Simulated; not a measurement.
# O4BrLuBi2, PBE: a self-consistent calculation at fixed positions

Program: an electronic-structure code (development build), plane waves with its own PAW datasets. The cell is a known structure type with other elements put in, at an estimated volume. It was generated, and needn't be a real material.

## Input

Lengths are in Å, energies in eV and positions fractional. Keys for the starting density, mixing and convergence are left out.

```yaml
crystal:
  lattice:
    - [3.876468, 0.0, 0.0]
    - [0.0, 3.876468, 0.0]
    - [0.0, 0.0, 9.126486]
  atoms:
    - { symbol: O, position: [0.5, 0.0, 0.847] }
    - { symbol: O, position: [0.0, 0.5, 0.847] }
    - { symbol: O, position: [0.5, 0.0, 0.153] }
    - { symbol: O, position: [0.0, 0.5, 0.153] }
    - { symbol: Br, position: [0.0, 0.0, 0.5] }
    - { symbol: Lu, position: [0.0, 0.0, 0.0] }
    - { symbol: Bi, position: [0.5, 0.5, 0.7265] }
    - { symbol: Bi, position: [0.5, 0.5, 0.2735] }
kpoints:
  mp_grid: { grid: [5, 5, 2], shift: [0.5, 0.5, 0.5] }
magnetization:
  spin_polarized: false
scf:
  occupations: { method: fermi_dirac }
  lower_state_search: "off"
hamiltonian:
  pseudopotentials: { kind: paw }
  xc: pbe
basis:
  ecutwfc: 420
```

## Result

- Free energy: -44584.0349 eV per cell, -5573.0044 eV per atom (its zero depends on the PAW datasets)
- Energy extrapolated to zero smearing: -44584.0349 eV per cell
- Valence electrons: 86
- k-points at the start of the run: 6
- Spin: not polarised

Electrons near each atom are the smooth valence density's integral over a sphere (radii in Å: O 0.95, Br 1.40, Lu 1.40, Bi 1.40). The spheres may overlap, only waves up to 11 Å⁻¹ are summed, and the values aren't ionic charges.

| Atom | Electrons |
|---|---|
| O 1 | 5.69 |
| O 2 | 5.69 |
| O 3 | 5.69 |
| O 4 | 5.69 |
| Br 5 | 6.08 |
| Lu 6 | 22.85 |
| Bi 7 | 12.76 |
| Bi 8 | 12.76 |

Long-wave Fourier components of the smooth valence density, as its integral over the cell times exp(-iG·r), in electrons:

| h k l | d, Å | Re | Im |
|---|---|---|---|
| 0 0 1 | 9.127 | 26.6 | 0.00 |
| 0 0 2 | 4.563 | -2.70 | 0.00 |
| 0 1 0 | 3.877 | 4.17 | 0.00 |
| 1 0 0 | 3.877 | 4.17 | 0.00 |
| 0 1 1 | 3.568 | 17.9 | 0.00 |
| 0 1 -1 | 3.568 | 17.9 | 0.00 |
| 1 0 1 | 3.568 | 17.9 | 0.00 |
| 1 0 -1 | 3.568 | 17.9 | 0.00 |
| 0 0 3 | 3.042 | 3.58 | 0.00 |
| 0 1 2 | 2.954 | 34.6 | 0.00 |
| 0 1 -2 | 2.954 | 34.6 | 0.00 |
| 1 0 2 | 2.954 | 34.6 | 0.00 |
| 1 0 -2 | 2.954 | 34.6 | 0.00 |
| 1 1 0 | 2.741 | 15.8 | 0.00 |

This state isn't known to be the ground state.
